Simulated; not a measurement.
# Te2Pd2, r2SCAN with spin-orbit coupling: a self-consistent calculation at fixed positions

Program: an electronic-structure code (development build), plane waves with its own PAW datasets. The cell is a known structure type with other elements put in, then strained and with its atoms displaced. It was generated, and needn't be a real material.

## Input

Lengths are in Å, energies in eV and positions fractional. Keys for the starting density, mixing and convergence are left out.

```yaml
crystal:
  lattice:
    - [2.065459, 3.473167, -0.024328]
    - [-1.938589, 3.399919, 0.029485]
    - [-0.072915, 0.004034, 5.517359]
  atoms:
    - { symbol: Te, position: [0.304638, 0.256127, 0.209424] }
    - { symbol: Te, position: [0.617987, 0.710419, 0.70779] }
    - { symbol: Pd, position: [0.858555, 0.083252, 0.039889] }
    - { symbol: Pd, position: [0.007471, 0.069112, 0.476487] }
kpoints:
  mp_grid: { grid: [5, 5, 3], shift: [0.5, 0.5, 0.5] }
magnetization:
  noncollinear: true
  spin_orbit: true
scf:
  occupations: { method: fermi_dirac }
hamiltonian:
  pseudopotentials: { kind: paw_fr }
  xc: r2scan
basis:
  ecutwfc: 500
```

## Result

- Free energy: -27921.7452 eV per cell, -6980.4363 eV per atom (its zero depends on the PAW datasets)
- Energy extrapolated to zero smearing: -27921.7163 eV per cell
- Valence electrons: 68
- k-points at the start of the run: 38
- Spin: spinor wavefunctions, with every site's spin moment under 0.01 μB

Electrons near each atom are the smooth valence density's integral over a sphere (radii in Å: Te 1.40, Pd 1.40). The spheres may overlap, only waves up to 11 Å⁻¹ are summed, and the values aren't ionic charges.

| Atom | Electrons |
|---|---|
| Te 1 | 14.79 |
| Te 2 | 14.28 |
| Pd 3 | 17.95 |
| Pd 4 | 17.92 |

Long-wave Fourier components of the smooth valence density, as its integral over the cell times exp(-iG·r), in electrons:

| h k l | d, Å | Re | Im |
|---|---|---|---|
| 0 0 1 | 5.516 | -0.46 | -6.23 |
| 1 0 0 | 3.514 | 9.83 | 6.68 |
| 1 1 0 | 3.435 | 8.76 | -6.68 |
| 0 1 0 | 3.403 | 19.6 | -12.0 |
| 1 0 -1 | 2.994 | 8.98 | 12.7 |
| 1 0 1 | 2.934 | -15.6 | -1.65 |
| 0 1 1 | 2.928 | -19.8 | -11.3 |
| 1 1 1 | 2.919 | 10.7 | 12.1 |
| 1 1 -1 | 2.913 | -11.9 | 12.3 |
| 0 1 -1 | 2.866 | 19.1 | 0.42 |
| 0 0 2 | 2.758 | 4.87 | -10.7 |
| 1 0 -2 | 2.193 | 16.5 | 3.48 |
| 0 1 2 | 2.168 | 14.1 | -7.12 |
| 1 1 2 | 2.153 | 22.6 | 4.68 |

This state isn't known to be the ground state.
